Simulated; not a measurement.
# Os6Pu10, a composed functional: a self-consistent calculation at fixed positions

Program: an electronic-structure code (development build), plane waves with its own PAW datasets. The cell matches entry 1523242 of the Crystallography Open Database, at 1.048 times its volume per atom.

## Input

Lengths are in Å, energies in eV and positions fractional. Keys for the starting density, mixing and convergence are left out.

```yaml
crystal:
  lattice:
    - [0.0, 0.0, 5.754554]
    - [5.527399, -5.527399, 2.877277]
    - [5.527399, 5.527399, -2.877277]
  atoms:
    - { symbol: Os, position: [0.657, 0.5, 0.814] }
    - { symbol: Os, position: [0.157, 0.186, 0.5] }
    - { symbol: Os, position: [0.343, 0.5, 0.186] }
    - { symbol: Os, position: [0.843, 0.814, 0.5] }
    - { symbol: Os, position: [0.25, 0.0, 0.0] }
    - { symbol: Os, position: [0.75, 0.0, 0.0] }
    - { symbol: Pu, position: [0.219, 0.864, 0.302] }
    - { symbol: Pu, position: [0.083, 0.698, 0.864] }
    - { symbol: Pu, position: [0.781, 0.136, 0.698] }
    - { symbol: Pu, position: [0.917, 0.302, 0.136] }
    - { symbol: Pu, position: [0.281, 0.302, 0.864] }
    - { symbol: Pu, position: [0.417, 0.864, 0.698] }
    - { symbol: Pu, position: [0.719, 0.698, 0.136] }
    - { symbol: Pu, position: [0.583, 0.136, 0.302] }
    - { symbol: Pu, position: [0.75, 0.5, 0.5] }
    - { symbol: Pu, position: [0.25, 0.5, 0.5] }
kpoints:
  mp_grid: { grid: [4, 3, 3], shift: [0.0, 0.0, 0.0] }
magnetization:
  spin_polarized: false
scf:
  occupations: { method: fermi_dirac }
  lower_state_search: "off"
hamiltonian:
  pseudopotentials: { kind: paw }
  xc:
    exchange: { pbe: { weight: 1.0, kappa: 0.719, mu: 0.1004 } }
    correlation: { pbe: { weight: 1.0, beta: 0.0855 } }
basis:
  ecutwfc: 420
```

## Result

- Free energy: -215043.7040 eV per cell, -13440.2315 eV per atom (its zero depends on the PAW datasets)
- Energy extrapolated to zero smearing: -215041.8826 eV per cell
- Valence electrons: 256
- k-points at the start of the run: 14
- Spin: not polarised

Electrons near each atom are the smooth valence density's integral over a sphere (radii in Å: Os 1.40, Pu 1.40). The spheres may overlap, only waves up to 11 Å⁻¹ are summed, and the values aren't ionic charges.

| Atom | Electrons |
|---|---|
| Os 1 | 14.78 |
| Os 2 | 14.78 |
| Os 3 | 14.78 |
| Os 4 | 14.78 |
| Os 5 | 14.87 |
| Os 6 | 14.87 |
| Pu 7 | 13.30 |
| Pu 8 | 13.30 |
| Pu 9 | 13.30 |
| Pu 10 | 13.30 |
| Pu 11 | 13.30 |
| Pu 12 | 13.30 |
| Pu 13 | 13.30 |
| Pu 14 | 13.30 |
| Pu 15 | 13.55 |
| Pu 16 | 13.55 |

Long-wave Fourier components of the smooth valence density, as the integral over the cell of the density times exp(-iG·r), in electrons:

| h k l | d, Å | Re | Im |
|---|---|---|---|
| 0 0 1 | 7.817 | 2.13 | 0.00 |
| 0 1 0 | 7.817 | 2.13 | 0.00 |
| 0 1 1 | 5.527 | 9.81 | 0.00 |
| 0 1 -1 | 5.527 | 9.81 | 0.00 |
| 0 0 2 | 3.909 | 12.7 | 0.00 |
| 0 2 0 | 3.909 | 12.7 | 0.00 |
| 1 0 1 | 3.750 | -8.80 | 0.00 |
| 1 0 -2 | 3.750 | 8.80 | 0.00 |
| 1 1 1 | 3.750 | 8.80 | 0.00 |
| 1 1 -2 | 3.750 | -8.80 | 0.00 |
| 1 2 0 | 3.750 | -8.80 | 0.00 |
| 1 2 -1 | 3.750 | 8.80 | 0.00 |
| 1 -1 0 | 3.750 | 8.80 | 0.00 |
| 1 -1 -1 | 3.750 | -8.80 | 0.00 |

This state isn't known to be the ground state.
